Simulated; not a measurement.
# Rh2CdY2, r2SCAN: a self-consistent calculation at fixed positions

Program: an electronic-structure code (development build), plane waves with its own PAW datasets. The cell is a known structure type with other elements put in, then strained and with its atoms displaced. It was generated, and needn't be a real material.

## Input

Lengths are in Å, energies in eV and positions fractional. Keys for the starting density, mixing and convergence are left out.

```yaml
crystal:
  lattice:
    - [-2.292383, 2.922486, 4.668308]
    - [4.512219, 0.035277, -0.058793]
    - [2.338301, 2.773474, -4.549257]
  atoms:
    - { symbol: Rh, position: [0.694289, 0.49908, 0.683315] }
    - { symbol: Rh, position: [0.258047, 0.509522, 0.250242] }
    - { symbol: Cd, position: [0.007797, 0.008751, 0.984451] }
    - { symbol: "Y", position: [0.680444, 0.204685, 0.274529] }
    - { symbol: "Y", position: [0.332497, 0.808551, 0.705212] }
kpoints:
  mp_grid: { grid: [4, 5, 4], shift: [0.0, 0.0, 0.0] }
magnetization:
  spin_polarized: false
scf:
  occupations: { method: gaussian, width: 0.2 }
  lower_state_search: "off"
hamiltonian:
  pseudopotentials: { kind: paw }
  xc: r2scan
basis:
  ecutwfc: 500
```

## Result

- Free energy: -28820.9857 eV per cell, -5764.1971 eV per atom (its zero depends on the PAW datasets)
- Energy extrapolated to zero smearing: -28820.9530 eV per cell
- Valence electrons: 76
- k-points at the start of the run: 42
- Spin: not polarised

Electrons near each atom are the smooth valence density's integral over a sphere (radii in Å: Rh 1.40, Cd 1.40, Y 1.40). The spheres may overlap, only waves up to 11 Å⁻¹ are summed, and the values aren't ionic charges.

| Atom | Electrons |
|---|---|
| Rh 1 | 16.25 |
| Rh 2 | 16.28 |
| Cd 3 | 18.89 |
| Y 4 | 8.73 |
| Y 5 | 8.74 |

Long-wave Fourier components of the smooth valence density, as its integral over the cell times exp(-iG·r), in electrons:

| h k l | d, Å | Re | Im |
|---|---|---|---|
| 1 0 0 | 4.925 | 4.09 | -1.40 |
| 0 0 1 | 4.746 | 7.67 | 0.21 |
| 1 0 -1 | 4.575 | 32.7 | -2.85 |
| 1 -1 -1 | 4.089 | -5.53 | -0.94 |
| 0 1 0 | 4.004 | -5.98 | -0.35 |
| 0 1 1 | 3.564 | 8.40 | 1.42 |
| 1 -1 0 | 3.507 | 6.69 | 0.78 |
| 2 -1 -1 | 2.847 | 22.5 | -2.10 |
| 1 0 1 | 2.846 | 4.86 | -5.77 |
| 1 1 0 | 2.818 | 24.1 | -1.30 |
| 1 -1 -2 | 2.805 | 25.4 | -4.62 |
| 2 0 -1 | 2.736 | 17.0 | -4.02 |
| 0 1 -1 | 2.723 | 23.6 | -3.54 |
| 1 0 -2 | 2.643 | 14.8 | -3.05 |

This state isn't known to be the ground state.
